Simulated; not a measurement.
# Cd4As4Na4, PBE: a self-consistent calculation at fixed positions

Program: an electronic-structure code (development build), plane waves with its own PAW datasets. The cell is strained, with displaced atoms. It was generated, and needn't be a real material.

## Input

Lengths are in Å, energies in eV and positions fractional. Keys for the starting density, mixing and convergence are left out.

```yaml
crystal:
  lattice:
    - [7.668834, 0.156273, 0.007725]
    - [0.092225, 4.459696, -0.040287]
    - [0.008202, -0.072482, 8.288408]
  atoms:
    - { symbol: Cd, position: [0.360052, 0.749663, 0.083313] }
    - { symbol: Cd, position: [0.162817, 0.234879, 0.592996] }
    - { symbol: Cd, position: [0.856965, 0.735014, 0.427627] }
    - { symbol: Cd, position: [0.642437, 0.250273, 0.923848] }
    - { symbol: As, position: [0.731967, 0.724418, 0.105714] }
    - { symbol: As, position: [0.77105, 0.268193, 0.600415] }
    - { symbol: As, position: [0.227361, 0.723547, 0.389733] }
    - { symbol: As, position: [0.273603, 0.263124, 0.897154] }
    - { symbol: Na, position: [0.483857, 0.732776, 0.672728] }
    - { symbol: Na, position: [0.0151, 0.25637, 0.170251] }
    - { symbol: Na, position: [0.005054, 0.772672, 0.817332] }
    - { symbol: Na, position: [0.526663, 0.256135, 0.341079] }
kpoints:
  mp_grid: { grid: [3, 4, 2], shift: [0.0, 0.5, 0.5] }
magnetization:
  spin_polarized: false
scf:
  occupations: { method: fermi_dirac }
  lower_state_search: "off"
hamiltonian:
  pseudopotentials: { kind: paw }
  xc: pbe
basis:
  ecutwfc: 420
```

## Result

- Free energy: -58392.5114 eV per cell, -4866.0426 eV per atom (its zero depends on the PAW datasets)
- Energy extrapolated to zero smearing: -58392.5104 eV per cell
- Valence electrons: 176
- k-points at the start of the run: 12
- Spin: not polarised

Electrons near each atom are the smooth valence density's integral over a sphere (radii in Å: Cd 1.40, As 1.40, Na 1.40). The spheres may overlap, only waves up to 11 Å⁻¹ are summed, and the values aren't ionic charges.

| Atom | Electrons |
|---|---|
| Cd 1 | 18.71 |
| Cd 2 | 18.71 |
| Cd 3 | 18.73 |
| Cd 4 | 18.71 |
| As 5 | 14.00 |
| As 6 | 14.01 |
| As 7 | 13.99 |
| As 8 | 14.04 |
| Na 9 | 8.25 |
| Na 10 | 8.25 |
| Na 11 | 8.25 |
| Na 12 | 8.26 |

Long-wave Fourier components of the smooth valence density, as the integral over the cell of the density times exp(-iG·r), in electrons:

| h k l | d, Å | Re | Im |
|---|---|---|---|
| 0 0 1 | 8.287 | -0.48 | 1.13 |
| 1 0 0 | 7.664 | -1.93 | -1.54 |
| 1 0 1 | 5.634 | -24.9 | -0.56 |
| 1 0 -1 | 5.620 | -29.9 | -1.06 |
| 0 1 0 | 4.456 | -6.87 | -0.33 |
| 0 0 2 | 4.144 | 29.2 | -2.65 |
| 0 1 -1 | 3.954 | -32.3 | -4.26 |
| 1 1 0 | 3.923 | 1.82 | -0.86 |
| 0 1 1 | 3.896 | 34.4 | 2.22 |
| 2 0 0 | 3.832 | -33.3 | -0.79 |
| 1 -1 0 | 3.785 | 1.37 | -4.47 |
| 1 0 2 | 3.649 | -2.42 | 3.96 |
| 1 0 -2 | 3.641 | -3.68 | 5.18 |
| 1 1 -1 | 3.566 | 6.50 | -1.84 |

This state isn't known to be the ground state.
